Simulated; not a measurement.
# BiSe2Pb, LDA with spin-orbit coupling: a self-consistent calculation at fixed positions

Program: an electronic-structure code (development build), plane waves with its own PAW datasets. The cell is a known structure type with other elements put in, then strained and with its atoms displaced. It was generated, and needn't be a real material.

## Input

Lengths are in Å, energies in eV and positions fractional. Keys for the starting density, mixing and convergence are left out.

```yaml
crystal:
  lattice:
    - [3.74284, -0.005026, -0.028421]
    - [-1.875773, 3.209767, 0.040611]
    - [-0.07725, 0.082857, 10.005147]
  atoms:
    - { symbol: Bi, position: [0.376233, 0.76457, 0.495782] }
    - { symbol: Se, position: [0.090423, 0.027049, 0.344789] }
    - { symbol: Se, position: [0.937458, 0.041234, 0.657424] }
    - { symbol: Pb, position: [0.044249, 0.046279, 0.002939] }
kpoints:
  mp_grid: { grid: [6, 6, 2], shift: [0.0, 0.0, 0.0] }
magnetization:
  noncollinear: true
  spin_orbit: true
scf:
  occupations: { method: cold, width: 0.1242 }
hamiltonian:
  pseudopotentials: { kind: paw_fr }
  xc: lda
basis:
  ecutwfc: 420
```

## Result

- Free energy: -34529.2413 eV per cell, -8632.3103 eV per atom (its zero depends on the PAW datasets)
- Energy extrapolated to zero smearing: -34529.2429 eV per cell
- Valence electrons: 61
- k-points at the start of the run: 40
- Spin: spinor wavefunctions, with every site's spin moment under 0.01 μB

Electrons near each atom are the smooth valence density's integral over a sphere (radii in Å: Bi 1.40, Se 1.40, Pb 1.40). The spheres may overlap, only waves up to 11 Å⁻¹ are summed, and the values aren't ionic charges.

| Atom | Electrons |
|---|---|
| Bi 1 | 13.21 |
| Se 2 | 15.28 |
| Se 3 | 15.14 |
| Pb 4 | 11.88 |

Long-wave Fourier components of the smooth valence density, as its integral over the cell times exp(-iG·r), in electrons:

| h k l | d, Å | Re | Im |
|---|---|---|---|
| 0 0 1 | 10.003 | -17.9 | -0.48 |
| 0 0 2 | 5.002 | 11.7 | 0.34 |
| 0 0 3 | 3.334 | 22.3 | -1.63 |
| 1 -1 0 | 3.236 | 21.1 | 8.10 |
| 1 0 0 | 3.229 | 21.8 | -9.93 |
| 0 1 0 | 3.207 | 30.5 | 1.31 |
| 1 -1 -1 | 3.099 | 12.3 | -5.39 |
| 1 0 -1 | 3.077 | 10.9 | 3.81 |
| 0 1 1 | 3.069 | -4.44 | -7.87 |
| 1 0 1 | 3.068 | -6.54 | 5.45 |
| 1 -1 1 | 3.060 | -5.93 | -7.49 |
| 0 1 -1 | 3.039 | -6.41 | -7.28 |
| 1 -1 -2 | 2.744 | -14.5 | 2.98 |
| 0 1 2 | 2.720 | -1.76 | 6.87 |

This state isn't known to be the ground state.
